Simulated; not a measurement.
# NaInO2, PBE: a self-consistent calculation at fixed positions

Program: an electronic-structure code (development build), plane waves with its own PAW datasets. The cell is a known structure type with other elements put in, then strained and with its atoms displaced. It was generated, and needn't be a real material.

## Input

Lengths are in Å, energies in eV and positions fractional. Keys for the starting density, mixing and convergence are left out.

```yaml
crystal:
  lattice:
    - [1.5367, 2.603069, -0.009129]
    - [-1.51622, 2.591245, 0.001286]
    - [-0.026049, -1.739796, 5.72652]
  atoms:
    - { symbol: Na, position: [0.004168, 0.038921, 0.046209] }
    - { symbol: In, position: [0.390779, 0.493223, 0.520778] }
    - { symbol: O, position: [0.301474, 0.173024, 0.688842] }
    - { symbol: O, position: [0.803681, 0.703299, 0.31069] }
kpoints:
  mp_grid: { grid: [7, 7, 3], shift: [0.5, 0.0, 0.0] }
magnetization:
  spin_polarized: false
scf:
  occupations: { method: fermi_dirac, width: 0.0217 }
  lower_state_search: "off"
hamiltonian:
  pseudopotentials: { kind: paw }
  xc: pbe
basis:
  ecutwfc: 420
```

## Result

- Free energy: -8216.5330 eV per cell, -2054.1332 eV per atom (its zero depends on the PAW datasets)
- Energy extrapolated to zero smearing: -8216.5330 eV per cell
- Valence electrons: 34
- k-points at the start of the run: 74
- Spin: not polarised

Electrons near each atom are the smooth valence density's integral over a sphere (radii in Å: Na 1.40, In 1.40, O 0.95). The spheres may overlap, only waves up to 11 Å⁻¹ are summed, and the values aren't ionic charges.

| Atom | Electrons |
|---|---|
| Na 1 | 8.49 |
| In 2 | 13.15 |
| O 3 | 5.98 |
| O 4 | 5.85 |

Long-wave Fourier components of the smooth valence density, as the integral over the cell of the density times exp(-iG·r), in electrons:

| h k l | d, Å | Re | Im |
|---|---|---|---|
| 0 0 1 | 5.724 | -7.27 | -0.94 |
| 0 0 2 | 2.862 | 5.96 | -5.48 |
| 1 0 0 | 2.607 | 1.16 | -4.35 |
| 0 1 0 | 2.595 | 0.20 | -1.53 |
| 1 1 -1 | 2.569 | 4.19 | -4.67 |
| 1 0 -1 | 2.529 | 3.31 | 8.74 |
| 0 1 -1 | 2.506 | 5.32 | -1.51 |
| 1 1 0 | 2.484 | 2.75 | 2.09 |
| 0 1 1 | 2.243 | 16.5 | -1.01 |
| 1 0 1 | 2.242 | 16.5 | -0.96 |
| 1 1 -2 | 2.225 | 14.1 | 6.71 |
| 1 0 -2 | 2.101 | 5.90 | -2.77 |
| 0 1 -2 | 2.080 | 4.01 | 1.80 |
| 1 1 1 | 2.068 | 3.40 | -5.60 |

This state isn't known to be the ground state.
